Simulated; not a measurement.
# Te6Rb2Hf2Ag2, revPBE: a self-consistent calculation at fixed positions

Program: an electronic-structure code (development build), plane waves with its own PAW datasets. The cell is a known structure type with other elements put in, at an estimated volume, with no exact symmetry. It was generated, and needn't be a real material.

## Input

Lengths are in Å, energies in eV and positions fractional. Keys for the starting density, mixing and convergence are left out.

```yaml
crystal:
  lattice:
    - [8.84738292, -0.02589573, 0.03601512]
    - [-0.01213642, 4.11940556, 0.01882455]
    - [-3.87371266, 0.05661478, 9.83143571]
  atoms:
    - { symbol: Te, position: [0.093121, 0.762763, 0.858975] }
    - { symbol: Te, position: [0.900914, 0.267574, 0.135302] }
    - { symbol: Rb, position: [0.746456, 0.249389, 0.712664] }
    - { symbol: Rb, position: [0.248576, 0.743382, 0.294859] }
    - { symbol: Te, position: [0.455577, 0.259359, 0.131511] }
    - { symbol: Te, position: [0.538635, 0.739966, 0.874866] }
    - { symbol: Hf, position: [0.706074, 0.7916, 0.164066] }
    - { symbol: Hf, position: [0.303308, 0.239682, 0.833426] }
    - { symbol: Te, position: [0.72296, 0.718461, 0.424979] }
    - { symbol: Te, position: [0.266091, 0.243515, 0.555403] }
    - { symbol: Ag, position: [0.066951, 0.757303, 0.61032] }
    - { symbol: Ag, position: [0.917783, 0.257765, 0.386085] }
kpoints:
  mp_grid: { grid: [3, 5, 2], shift: [0.0, 0.5, 0.0] }
magnetization:
  spin_polarized: false
scf:
  occupations: { method: gaussian, width: 0.0151 }
  lower_state_search: "off"
hamiltonian:
  pseudopotentials: { kind: paw }
  xc: revpbe
basis:
  ecutwfc: 420
```

## Result

- Free energy: -95122.8921 eV per cell, -7926.9077 eV per atom (its zero depends on the PAW datasets)
- Energy extrapolated to zero smearing: -95122.8921 eV per cell
- Valence electrons: 204
- k-points at the start of the run: 16
- Spin: not polarised

Electrons near each atom are the smooth valence density's integral over a sphere (radii in Å: Te 1.40, Rb 1.40, Hf 1.40, Ag 1.40). The spheres may overlap, only waves up to 11 Å⁻¹ are summed, and the values aren't ionic charges.

| Atom | Electrons |
|---|---|
| Te 1 | 14.30 |
| Te 2 | 14.33 |
| Rb 3 | 7.49 |
| Rb 4 | 7.50 |
| Te 5 | 14.24 |
| Te 6 | 14.30 |
| Hf 7 | 23.98 |
| Hf 8 | 23.90 |
| Te 9 | 14.24 |
| Te 10 | 14.21 |
| Ag 11 | 18.14 |
| Ag 12 | 18.18 |

Long-wave Fourier components of the smooth valence density, as its integral over the cell times exp(-iG·r), in electrons:

| h k l | d, Å | Re | Im |
|---|---|---|---|
| 0 0 1 | 9.847 | 6.04 | -1.80 |
| 1 0 0 | 8.245 | 8.87 | 1.73 |
| 1 0 -1 | 7.884 | -85.7 | 0.75 |
| 1 0 1 | 5.426 | 20.8 | 1.06 |
| 1 0 -2 | 5.124 | -11.4 | 0.71 |
| 0 0 2 | 4.923 | -15.0 | 2.33 |
| 2 0 -1 | 4.416 | -5.46 | -2.39 |
| 2 0 0 | 4.122 | -20.9 | 2.84 |
| 0 1 0 | 4.119 | 2.76 | -0.83 |
| 2 0 -2 | 3.942 | 17.3 | 0.09 |
| 0 1 1 | 3.813 | 4.11 | 0.90 |
| 0 1 -1 | 3.788 | 3.29 | -0.36 |
| 1 -1 0 | 3.688 | 27.6 | -1.97 |
| 1 1 0 | 3.682 | -28.4 | 1.01 |

This state isn't known to be the ground state.
